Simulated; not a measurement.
# Ge4Rh8, a composed functional: a self-consistent calculation at fixed positions

Program: an electronic-structure code (development build), plane waves with its own PAW datasets. The cell is strained, with displaced atoms. It was generated, and needn't be a real material.

## Input

Lengths are in Å, energies in eV and positions fractional. Keys for the starting density, mixing and convergence are left out.

```yaml
crystal:
  lattice:
    - [7.39032, -0.043021, 0.005083]
    - [-0.030916, 5.361098, -0.037311]
    - [0.002686, -0.027435, 3.90478]
  atoms:
    - { symbol: Ge, position: [0.614313, 0.667046, 0.357846] }
    - { symbol: Ge, position: [0.402996, 0.254815, 0.748832] }
    - { symbol: Ge, position: [0.114035, 0.848185, 0.773184] }
    - { symbol: Ge, position: [0.862472, 0.23348, 0.332481] }
    - { symbol: Rh, position: [0.210038, 0.029023, 0.275917] }
    - { symbol: Rh, position: [0.802931, 0.961512, 0.756291] }
    - { symbol: Rh, position: [0.745914, 0.482516, 0.743966] }
    - { symbol: Rh, position: [0.256568, 0.532944, 0.278218] }
    - { symbol: Rh, position: [0.56853, 0.208042, 0.19514] }
    - { symbol: Rh, position: [0.423819, 0.797765, 0.662523] }
    - { symbol: Rh, position: [0.041076, 0.341693, 0.751153] }
    - { symbol: Rh, position: [0.912711, 0.6631, 0.271607] }
kpoints:
  mp_grid: { grid: [3, 4, 5], shift: [0.0, 0.5, 0.5] }
magnetization:
  spin_polarized: false
scf:
  occupations: { method: fermi_dirac }
  lower_state_search: "off"
hamiltonian:
  pseudopotentials: { kind: paw }
  xc:
    exchange: { pbe: { weight: 1.0, kappa: 0.742, mu: 0.24 } }
    correlation: { pbe: { weight: 1.0, beta: 0.068 } }
basis:
  ecutwfc: 420
```

## Result

- Free energy: -68534.7697 eV per cell, -5711.2308 eV per atom (its zero depends on the PAW datasets)
- Energy extrapolated to zero smearing: -68534.6451 eV per cell
- Valence electrons: 192
- k-points at the start of the run: 30
- Spin: not polarised

Electrons near each atom are the smooth valence density's integral over a sphere (radii in Å: Ge 1.40, Rh 1.40). The spheres may overlap, only waves up to 11 Å⁻¹ are summed, and the values aren't ionic charges.

| Atom | Electrons |
|---|---|
| Ge 1 | 14.85 |
| Ge 2 | 13.66 |
| Ge 3 | 13.85 |
| Ge 4 | 14.38 |
| Rh 5 | 16.73 |
| Rh 6 | 16.75 |
| Rh 7 | 17.31 |
| Rh 8 | 16.56 |
| Rh 9 | 16.87 |
| Rh 10 | 17.10 |
| Rh 11 | 16.89 |
| Rh 12 | 16.98 |

Long-wave Fourier components of the smooth valence density, as its integral over the cell times exp(-iG·r), in electrons:

| h k l | d, Å | Re | Im |
|---|---|---|---|
| 1 0 0 | 7.390 | 6.12 | 5.60 |
| 0 1 0 | 5.360 | -5.76 | -1.44 |
| 1 -1 0 | 4.363 | -4.06 | -11.0 |
| 1 1 0 | 4.315 | 2.02 | -8.61 |
| 0 0 1 | 3.905 | -19.3 | 3.05 |
| 2 0 0 | 3.695 | -8.77 | 7.18 |
| 1 0 1 | 3.454 | 0.26 | 1.71 |
| 1 0 -1 | 3.450 | 5.90 | -4.80 |
| 0 1 -1 | 3.177 | 6.09 | -17.7 |
| 0 1 1 | 3.135 | 2.86 | -2.04 |
| 2 -1 0 | 3.059 | -3.26 | 4.96 |
| 2 1 0 | 3.026 | 2.52 | -6.18 |
| 1 -1 1 | 2.927 | -7.71 | -9.09 |
| 1 1 -1 | 2.911 | -8.87 | 18.6 |

This state isn't known to be the ground state.
